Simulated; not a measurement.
# Be8B2, PBE: a self-consistent calculation at fixed positions

Program: an electronic-structure code (development build), plane waves with its own PAW datasets. The cell is strained, with displaced atoms. It was generated, and needn't be a real material.

## Input

Lengths are in Å, energies in eV and positions fractional. Keys for the starting density, mixing and convergence are left out.

```yaml
crystal:
  lattice:
    - [3.274175, 0.033244, -0.008738]
    - [0.033244, 3.200045, 0.027356]
    - [-0.018285, 0.057246, 6.982372]
  atoms:
    - { symbol: Be, position: [0.986757, 0.96034, 0.997844] }
    - { symbol: Be, position: [0.526488, 0.559488, 0.007323] }
    - { symbol: Be, position: [0.9727, 0.498417, 0.512106] }
    - { symbol: Be, position: [0.534844, 0.957728, 0.543389] }
    - { symbol: B, position: [0.021422, 0.510564, 0.151383] }
    - { symbol: B, position: [0.468001, 0.980189, 0.825058] }
    - { symbol: Be, position: [0.987437, 0.996473, 0.303648] }
    - { symbol: Be, position: [0.49648, 0.510444, 0.316122] }
    - { symbol: Be, position: [0.566964, 0.473059, 0.710575] }
    - { symbol: Be, position: [0.013616, 0.042077, 0.711134] }
kpoints:
  mp_grid: { grid: [6, 6, 3], shift: [0.5, 0.0, 0.0] }
magnetization:
  spin_polarized: false
scf:
  occupations: { method: fermi_dirac }
  lower_state_search: "off"
hamiltonian:
  pseudopotentials: { kind: paw }
  xc: pbe
basis:
  ecutwfc: 420
```

## Result

- Free energy: -1052.3674 eV per cell, -105.2367 eV per atom (its zero depends on the PAW datasets)
- Energy extrapolated to zero smearing: -1052.3453 eV per cell
- Valence electrons: 22
- k-points at the start of the run: 54
- Spin: not polarised

Electrons near each atom are the smooth valence density's integral over a sphere (radii in Å: Be 1.31, B 1.15). The spheres may overlap, only waves up to 11 Å⁻¹ are summed, and the values aren't ionic charges.

| Atom | Electrons |
|---|---|
| Be 1 | 2.82 |
| Be 2 | 2.78 |
| Be 3 | 2.63 |
| Be 4 | 2.82 |
| B 5 | 3.28 |
| B 6 | 3.45 |
| Be 7 | 2.58 |
| Be 8 | 2.53 |
| Be 9 | 3.12 |
| Be 10 | 3.09 |

Long-wave Fourier components of the smooth valence density, as its integral over the cell times exp(-iG·r), in electrons:

| h k l | d, Å | Re | Im |
|---|---|---|---|
| 0 0 1 | 6.981 | 0.82 | 0.88 |
| 0 0 2 | 3.491 | -1.12 | -0.62 |
| 1 0 0 | 3.274 | 0.09 | 0.29 |
| 0 1 0 | 3.199 | 0.00 | 0.76 |
| 1 0 -1 | 2.970 | 0.36 | 2.05 |
| 1 0 1 | 2.958 | 0.13 | -2.99 |
| 0 1 1 | 2.927 | 0.15 | 3.00 |
| 0 1 -1 | 2.890 | -0.29 | -2.06 |
| 1 0 -2 | 2.394 | 0.07 | 1.94 |
| 1 0 2 | 2.381 | 0.46 | -1.27 |
| 0 1 2 | 2.379 | -0.45 | 1.94 |
| 0 1 -2 | 2.339 | -0.22 | -1.19 |
| 0 0 3 | 2.327 | -0.90 | -0.36 |
| 1 1 0 | 2.312 | -0.74 | -0.45 |

This state isn't known to be the ground state.
